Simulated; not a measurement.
# C8Sc6Rh2, r2SCAN: a self-consistent calculation at fixed positions

Program: an electronic-structure code (development build), plane waves with its own PAW datasets. The cell is a known structure type with other elements put in, at an estimated volume. It was generated, and needn't be a real material.

## Input

Lengths are in Å, energies in eV and positions fractional. Keys for the starting density, mixing and convergence are left out.

```yaml
crystal:
  lattice:
    - [5.576511, 0.0, 0.0]
    - [2.788255, -6.095263, 0.0]
    - [1.476128, 0.0, -5.377385]
  atoms:
    - { symbol: C, position: [0.2901, 0.2582, 0.9187] }
    - { symbol: C, position: [0.4517, 0.2582, 0.0813] }
    - { symbol: C, position: [0.7099, 0.7418, 0.0813] }
    - { symbol: C, position: [0.5483, 0.7418, 0.9187] }
    - { symbol: C, position: [0.0466, 0.7438, 0.4184] }
    - { symbol: C, position: [0.2096, 0.7438, 0.5816] }
    - { symbol: C, position: [0.9534, 0.2562, 0.5816] }
    - { symbol: C, position: [0.7904, 0.2562, 0.4184] }
    - { symbol: Sc, position: [0.18953, 0.62094, 0.0] }
    - { symbol: Sc, position: [0.81047, 0.37906, 0.0] }
    - { symbol: Sc, position: [0.30846, 0.38308, 0.5] }
    - { symbol: Sc, position: [0.69154, 0.61692, 0.5] }
    - { symbol: Sc, position: [0.761, 0.0, 0.7621] }
    - { symbol: Sc, position: [0.239, 0.0, 0.2379] }
    - { symbol: Rh, position: [0.27099, 0.0, 0.72876] }
    - { symbol: Rh, position: [0.72901, 0.0, 0.27124] }
kpoints:
  mp_grid: { grid: [4, 3, 4], shift: [0.0, 0.0, 0.0] }
magnetization:
  spin_polarized: false
scf:
  occupations: { method: fermi_dirac, width: 0.0126 }
  lower_state_search: "off"
hamiltonian:
  pseudopotentials: { kind: paw }
  xc: r2scan
basis:
  ecutwfc: 500
```

## Result

- Free energy: -27697.3968 eV per cell, -1731.0873 eV per atom (its zero depends on the PAW datasets)
- Energy extrapolated to zero smearing: -27697.3947 eV per cell
- Valence electrons: 132
- k-points at the start of the run: 26
- Spin: not polarised

Electrons near each atom are the smooth valence density's integral over a sphere (radii in Å: C 1.06, Sc 1.40, Rh 1.40). The spheres may overlap, only waves up to 11 Å⁻¹ are summed, and the values aren't ionic charges.

| Atom | Electrons |
|---|---|
| C 1 | 4.16 |
| C 2 | 4.16 |
| C 3 | 4.16 |
| C 4 | 4.16 |
| C 5 | 4.16 |
| C 6 | 4.16 |
| C 7 | 4.16 |
| C 8 | 4.16 |
| Sc 9 | 9.84 |
| Sc 10 | 9.84 |
| Sc 11 | 9.87 |
| Sc 12 | 9.87 |
| Sc 13 | 9.91 |
| Sc 14 | 9.91 |
| Rh 15 | 16.71 |
| Rh 16 | 16.71 |

Long-wave Fourier components of the smooth valence density, as its integral over the cell times exp(-iG·r), in electrons:

| h k l | d, Å | Re | Im |
|---|---|---|---|
| 0 1 0 | 6.095 | 20.1 | 0.00 |
| 0 0 1 | 5.377 | -2.50 | 0.00 |
| 1 0 0 | 4.920 | -2.29 | 0.00 |
| 1 1 0 | 4.920 | -2.29 | 0.00 |
| 1 0 1 | 4.167 | 13.7 | 0.00 |
| 1 1 1 | 4.167 | 13.7 | 0.00 |
| 0 1 1 | 4.032 | -2.14 | 0.00 |
| 0 1 -1 | 4.032 | -2.13 | 0.00 |
| 1 0 -1 | 3.258 | -12.7 | 0.00 |
| 1 1 -1 | 3.258 | -12.7 | 0.00 |
| 1 2 0 | 3.242 | -2.16 | 0.00 |
| 1 -1 0 | 3.242 | -2.16 | 0.00 |
| 0 2 0 | 3.048 | 17.4 | 0.00 |
| 1 2 1 | 2.996 | -6.54 | 0.00 |

This state isn't known to be the ground state.
